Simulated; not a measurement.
# V2O6Y2, r2SCAN: a self-consistent calculation at fixed positions

Program: an electronic-structure code (development build), plane waves with its own PAW datasets. The cell is a known structure type with other elements put in, at an estimated volume. It was generated, and needn't be a real material.

## Input

Lengths are in Å, energies in eV and positions fractional. Keys for the starting density, mixing and convergence are left out.

```yaml
crystal:
  lattice:
    - [0.0, 4.07992211, 4.07992211]
    - [4.07992211, 0.0, 4.07992211]
    - [4.07992211, 4.07992211, 0.0]
  atoms:
    - { symbol: V, position: [0.0, 0.0, 0.0], spin: 2.0 }
    - { symbol: V, position: [0.5, 0.5, 0.5], spin: -2.0 }
    - { symbol: O, position: [0.75, 0.25, 0.25] }
    - { symbol: O, position: [0.25, 0.75, 0.75] }
    - { symbol: O, position: [0.25, 0.75, 0.25] }
    - { symbol: O, position: [0.75, 0.25, 0.75] }
    - { symbol: O, position: [0.25, 0.25, 0.75] }
    - { symbol: O, position: [0.75, 0.75, 0.25] }
    - { symbol: "Y", position: [0.25, 0.25, 0.25] }
    - { symbol: "Y", position: [0.75, 0.75, 0.75] }
kpoints:
  mp_grid: { grid: [4, 4, 4], shift: [0.0, 0.0, 0.0] }
magnetization:
  spin_polarized: true
scf:
  occupations: { method: fermi_dirac }
hamiltonian:
  pseudopotentials: { kind: paw }
  xc: r2scan
basis:
  ecutwfc: 500
```

## Result

- Free energy: -16977.2689 eV per cell, -1697.7269 eV per atom (its zero depends on the PAW datasets)
- Energy extrapolated to zero smearing: -16977.2409 eV per cell
- Valence electrons: 84
- k-points at the start of the run: 36 (the crystal's symmetry wasn't imposed)
- Spin: collinear
- Total spin moment of the cell: about 0.0 μB

Electrons near each atom are the smooth valence density's integral over a sphere (radii in Å: V 1.40, O 0.95, Y 1.40). The spheres may overlap, only waves up to 11 Å⁻¹ are summed, and the values aren't ionic charges. The spin moments are the program's own, from other spheres that don't overlap.

| Atom | Electrons | Spin moment, μB |
|---|---|---|
| V 1 | 12.60 | 1.47 |
| V 2 | 12.60 | -1.47 |
| O 3 | 5.67 | 0.00 |
| O 4 | 5.67 | 0.00 |
| O 5 | 5.67 | 0.00 |
| O 6 | 5.67 | 0.00 |
| O 7 | 5.67 | 0.00 |
| O 8 | 5.67 | 0.00 |
| Y 9 | 8.40 | 0.00 |
| Y 10 | 8.40 | 0.00 |

Long-wave Fourier components of the smooth valence density, as the integral over the cell of the density times exp(-iG·r), in electrons:

| h k l | d, Å | Re | Im |
|---|---|---|---|
| 0 1 1 | 4.080 | 16.7 | 0.00 |
| 1 0 1 | 4.080 | 16.7 | 0.00 |
| 1 1 0 | 4.080 | 16.7 | 0.00 |
| 0 1 -1 | 2.885 | 17.0 | 0.00 |
| 1 0 -1 | 2.885 | 16.9 | 0.00 |
| 1 1 2 | 2.885 | 17.0 | 0.00 |
| 1 2 1 | 2.885 | 17.1 | 0.00 |
| 1 -1 0 | 2.885 | 17.0 | 0.00 |
| 2 1 1 | 2.885 | 17.0 | 0.00 |
| 0 1 2 | 2.460 | -0.04 | 0.00 |
| 0 2 1 | 2.460 | 0.05 | 0.00 |
| 1 1 -1 | 2.460 | 0.04 | 0.00 |
| 1 2 0 | 2.460 | 0.05 | 0.00 |
| 1 2 2 | 2.460 | -0.05 | 0.00 |

This state isn't known to be the ground state.
